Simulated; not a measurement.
# Si2H2Ge2Se8, r2SCAN: a self-consistent calculation at fixed positions

Program: an electronic-structure code (development build), plane waves with its own PAW datasets. The cell is a known structure type with other elements put in, then strained and with its atoms displaced. It was generated, and needn't be a real material.

## Input

Lengths are in Å, energies in eV and positions fractional. Keys for the starting density, mixing and convergence are left out.

```yaml
crystal:
  lattice:
    - [-10.525137, 0.183057, -0.008427]
    - [0.092226, -5.288511, 3.230733]
    - [-0.087221, 5.171063, 3.036888]
  atoms:
    - { symbol: Si, position: [0.987046, 0.984758, 0.984543] }
    - { symbol: Si, position: [0.497265, 0.97988, 0.998808] }
    - { symbol: H, position: [0.75631, 0.58174, 0.252804] }
    - { symbol: H, position: [0.259252, 0.286164, 0.607143] }
    - { symbol: Ge, position: [0.746365, 0.228378, 0.701925] }
    - { symbol: Ge, position: [0.244054, 0.718946, 0.236924] }
    - { symbol: Se, position: [0.420898, 0.905472, 0.453396] }
    - { symbol: Se, position: [0.589779, 0.460338, 0.94696] }
    - { symbol: Se, position: [0.082563, 0.915736, 0.452208] }
    - { symbol: Se, position: [0.925052, 0.483351, 0.93512] }
    - { symbol: Se, position: [0.748973, 0.893557, 0.686071] }
    - { symbol: Se, position: [0.252299, 0.667457, 0.895305] }
    - { symbol: Se, position: [0.738723, 0.160402, 0.30675] }
    - { symbol: Se, position: [0.22359, 0.312001, 0.20821] }
kpoints:
  mp_grid: { grid: [2, 4, 4], shift: [0.0, 0.5, 0.0] }
magnetization:
  spin_polarized: false
scf:
  occupations: { method: methfessel_paxton, width: 0.049 }
  lower_state_search: "off"
hamiltonian:
  pseudopotentials: { kind: paw }
  xc: r2scan
basis:
  ecutwfc: 500
```

## Result

- Free energy: -53730.9701 eV per cell, -3837.9264 eV per atom (its zero depends on the PAW datasets)
- Energy extrapolated to zero smearing: -53730.9701 eV per cell
- Valence electrons: 166
- k-points at the start of the run: 16
- Spin: not polarised

Electrons near each atom are the smooth valence density's integral over a sphere (radii in Å: Si 1.40, H 0.66, Ge 1.40, Se 1.40). The spheres may overlap, only waves up to 11 Å⁻¹ are summed, and the values aren't ionic charges.

| Atom | Electrons |
|---|---|
| Si 1 | 2.46 |
| Si 2 | 2.47 |
| H 3 | 0.40 |
| H 4 | 0.40 |
| Ge 5 | 13.83 |
| Ge 6 | 14.16 |
| Se 7 | 14.95 |
| Se 8 | 14.96 |
| Se 9 | 15.09 |
| Se 10 | 14.83 |
| Se 11 | 15.25 |
| Se 12 | 15.42 |
| Se 13 | 15.02 |
| Se 14 | 14.84 |

Long-wave Fourier components of the smooth valence density, as its integral over the cell times exp(-iG·r), in electrons:

| h k l | d, Å | Re | Im |
|---|---|---|---|
| 1 0 0 | 10.520 | 1.85 | 0.65 |
| 0 1 0 | 5.463 | 5.69 | 6.04 |
| 0 0 1 | 5.287 | 5.19 | -3.86 |
| 2 0 0 | 5.260 | -46.7 | -8.71 |
| 0 1 -1 | 5.225 | -48.5 | 1.92 |
| 1 -1 0 | 4.886 | -36.0 | 8.79 |
| 1 1 0 | 4.812 | 31.6 | 8.85 |
| 1 0 1 | 4.756 | -33.1 | -3.82 |
| 1 -1 1 | 4.745 | 0.98 | -1.74 |
| 1 0 -1 | 4.692 | 35.6 | -1.77 |
| 1 1 -1 | 4.616 | 0.63 | -0.06 |
| 2 -1 0 | 3.825 | 4.62 | -7.54 |
| 2 -1 1 | 3.773 | -18.4 | 3.52 |
| 2 0 1 | 3.761 | -5.04 | 4.58 |

This state isn't known to be the ground state.
